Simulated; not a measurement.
# Ag2Se4In2, a composed functional: a self-consistent calculation at fixed positions

Program: an electronic-structure code (development build), plane waves with its own PAW datasets. The cell is strained, with displaced atoms. It was generated, and needn't be a real material.

## Input

Lengths are in Å, energies in eV and positions fractional. Keys for the starting density, mixing and convergence are left out.

```yaml
crystal:
  lattice:
    - [0.098641, 6.206483, -0.136846]
    - [6.072274, 0.098641, -0.112466]
    - [3.193356, 3.28385, -5.875446]
  atoms:
    - { symbol: Ag, position: [0.009799, 0.001764, 0.002564] }
    - { symbol: Ag, position: [0.741855, 0.253567, 0.517142] }
    - { symbol: Se, position: [0.387145, 0.385943, 0.740578] }
    - { symbol: Se, position: [0.604937, 0.128082, 0.259055] }
    - { symbol: Se, position: [0.874333, 0.856157, 0.748991] }
    - { symbol: Se, position: [0.142664, 0.614459, 0.248494] }
    - { symbol: In, position: [0.504644, 0.514668, 0.987606] }
    - { symbol: In, position: [0.249561, 0.748121, 0.502131] }
kpoints:
  mp_grid: { grid: [4, 4, 3], shift: [0.5, 0.5, 0.5] }
magnetization:
  spin_polarized: false
scf:
  occupations: { method: fermi_dirac }
  lower_state_search: "off"
hamiltonian:
  pseudopotentials: { kind: paw }
  xc: { exchange: { pbe: 0.16, rpbe: 0.84 }, correlation: lyp }
basis:
  ecutwfc: 420
```

## Result

- Free energy: -48290.4545 eV per cell, -6036.3068 eV per atom (its zero depends on the PAW datasets)
- Energy extrapolated to zero smearing: -48290.4540 eV per cell
- Valence electrons: 128
- k-points at the start of the run: 24
- Spin: not polarised

Electrons near each atom are the smooth valence density's integral over a sphere (radii in Å: Ag 1.40, Se 1.40, In 1.40). The spheres may overlap, only waves up to 11 Å⁻¹ are summed, and the values aren't ionic charges.

| Atom | Electrons |
|---|---|
| Ag 1 | 18.02 |
| Ag 2 | 18.12 |
| Se 3 | 15.20 |
| Se 4 | 15.11 |
| Se 5 | 15.20 |
| Se 6 | 15.16 |
| In 7 | 11.61 |
| In 8 | 11.58 |

Long-wave Fourier components of the smooth valence density, as the integral over the cell of the density times exp(-iG·r), in electrons:

| h k l | d, Å | Re | Im |
|---|---|---|---|
| 0 0 1 | 5.744 | -1.53 | 2.48 |
| 1 0 1 | 5.559 | 3.18 | -6.30 |
| 0 1 1 | 5.447 | 5.34 | 5.63 |
| 1 0 0 | 5.358 | 2.03 | 3.71 |
| 0 1 0 | 5.286 | 2.81 | -4.25 |
| 1 1 1 | 4.405 | 0.14 | -0.96 |
| 1 -1 0 | 4.271 | 0.28 | -2.39 |
| 1 1 2 | 3.596 | 46.2 | -52.3 |
| 1 -1 1 | 3.435 | 45.8 | 46.6 |
| 1 -1 -1 | 3.419 | 41.9 | -44.8 |
| 1 1 0 | 3.402 | 43.5 | 45.3 |
| 1 0 2 | 3.324 | 8.15 | 3.96 |
| 0 1 2 | 3.292 | 4.91 | -5.02 |
| 1 0 -1 | 3.196 | 11.0 | -6.32 |

This state isn't known to be the ground state.
